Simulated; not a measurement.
# O2AgTi, PBE: a self-consistent calculation at fixed positions

Program: an electronic-structure code (development build), plane waves with its own PAW datasets. The cell is a known structure type with other elements put in, at an estimated volume. It was generated, and needn't be a real material.

## Input

Lengths are in Å, energies in eV and positions fractional. Keys for the starting density, mixing and convergence are left out.

```yaml
crystal:
  lattice:
    - [0.0, 2.81704308, 0.0]
    - [3.04671468, -1.40852154, 0.0]
    - [1.81885234, 0.0, -5.60217307]
  atoms:
    - { symbol: O, position: [0.1457, 0.2914, 0.301] }
    - { symbol: O, position: [0.8543, 0.7086, 0.699] }
    - { symbol: Ag, position: [0.0, 0.0, 0.0] }
    - { symbol: Ti, position: [0.5, 0.0, 0.5], spin: 1, spin_axis: [1.0, 0.0, 0.0] }
kpoints:
  mp_grid: { grid: [7, 6, 3], shift: [0.0, 0.0, 0.0] }
magnetization:
  noncollinear: true
  spin_orbit: false
  spin_spiral: { q: [0.0, 0.0, 0.5] }
scf:
  occupations: { method: fermi_dirac, width: 0.0216 }
hamiltonian:
  pseudopotentials: { kind: paw }
  xc: pbe
basis:
  ecutwfc: 420
```

## Result

- Free energy: -11225.9852 eV per cell, -2806.4963 eV per atom (its zero depends on the PAW datasets)
- Energy extrapolated to zero smearing: -11225.9843 eV per cell
- Valence electrons: 43
- k-points at the start of the run: 64
- Spin: spinor wavefunctions

Electrons near each atom are the smooth valence density's integral over a sphere (radii in Å: O 0.95, Ag 1.40, Ti 1.40). The spheres may overlap, only waves up to 11 Å⁻¹ are summed, and the values aren't ionic charges. The spin moments are the program's own, under a smooth weight round each atom that overlaps its neighbours', so an atom can show some of a neighbour's spin and they needn't add up to the total. Each is in the spiral's frame at its atom.

| Atom | Electrons | Spin moment (x, y, z), μB |
|---|---|---|
| O 1 | 5.76 | 0.03, 0.02, 0.00 |
| O 2 | 5.76 | 0.03, -0.02, 0.00 |
| Ag 3 | 18.04 | 0.00, 0.00, 0.00 |
| Ti 4 | 12.19 | 0.23, 0.00, 0.00 |

Long-wave Fourier components of the smooth valence density, as its integral over the cell times exp(-iG·r), in electrons:

| h k l | d, Å | Re | Im |
|---|---|---|---|
| 0 0 1 | 5.602 | 3.16 | 0.00 |
| 0 1 1 | 2.976 | -2.10 | 0.00 |
| 0 1 0 | 2.898 | 17.1 | 0.00 |
| 0 0 2 | 2.801 | 12.0 | 0.00 |
| 1 0 0 | 2.534 | 9.56 | 0.00 |
| 1 -1 0 | 2.534 | 9.55 | 0.00 |
| 1 0 1 | 2.435 | 9.44 | 0.00 |
| 1 -1 -1 | 2.435 | 9.44 | 0.00 |
| 0 1 2 | 2.422 | 22.7 | 0.00 |
| 0 1 -1 | 2.300 | 11.4 | 0.00 |
| 1 0 -1 | 2.200 | 18.7 | 0.00 |
| 1 -1 1 | 2.200 | 18.7 | 0.00 |
| 1 0 2 | 2.019 | 3.62 | 0.00 |
| 1 -1 -2 | 2.019 | 3.62 | 0.00 |

This state isn't known to be the ground state.
